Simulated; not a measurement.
# Au, PBEsol: a self-consistent calculation at fixed positions

Program: an electronic-structure code (development build), plane waves with its own PAW datasets. The system is an isolated atom, molecule or cluster in a periodic box.

## Input

Lengths are in Å, energies in eV and positions fractional. Keys for the starting density, mixing and convergence are left out.

```yaml
crystal:
  lattice:
    - [8.464494, 0.0, 0.0]
    - [0.0, 8.754435, 0.0]
    - [0.0, 0.0, 9.476292]
  atoms:
    - { symbol: Au, position: [0.814425, 0.711747, 0.897005] }
kpoints:
  mp_grid: { grid: [1, 1, 1], shift: [0.0, 0.0, 0.0] }
magnetization:
  spin_polarized: false
scf:
  occupations: { method: methfessel_paxton, width: 0.0298 }
  lower_state_search: "off"
hamiltonian:
  pseudopotentials: { kind: paw }
  xc: pbesol
basis:
  ecutwfc: 420
```

## Result

- Free energy: -13003.1900 eV per cell, -13003.1900 eV per atom (its zero depends on the PAW datasets)
- Energy extrapolated to zero smearing: -13003.1879 eV per cell
- Valence electrons: 19
- k-points at the start of the run: 1
- Spin: not polarised

Electrons near each atom are the smooth valence density's integral over a sphere (radii in Å: Au 1.40). The spheres may overlap, only waves up to 11 Å⁻¹ are summed, and the values aren't ionic charges.

| Atom | Electrons |
|---|---|
| Au 1 | 17.56 |

Long-wave Fourier components of the smooth valence density, as its integral over the cell times exp(-iG·r), in electrons:

| h k l | d, Å | Re | Im |
|---|---|---|---|
| 0 0 1 | 9.476 | 14.4 | 10.9 |
| 0 1 0 | 8.754 | -4.25 | 17.3 |
| 1 0 0 | 8.464 | 6.99 | 16.3 |
| 0 1 1 | 6.430 | -13.1 | 10.7 |
| 0 1 -1 | 6.430 | 6.70 | 15.6 |
| 1 0 1 | 6.313 | -4.05 | 16.4 |
| 1 0 -1 | 6.313 | 14.6 | 8.37 |
| 1 1 0 | 6.085 | -16.5 | 2.74 |
| 1 -1 0 | 6.085 | 13.4 | -10.1 |
| 1 1 1 | 5.120 | -14.1 | -7.39 |
| 1 1 -1 | 5.120 | -11.0 | 11.5 |
| 1 -1 1 | 5.120 | 15.9 | 0.03 |
| 1 -1 -1 | 5.120 | 4.38 | -15.3 |
| 0 0 2 | 4.738 | 4.22 | 14.9 |

This state isn't known to be the ground state.
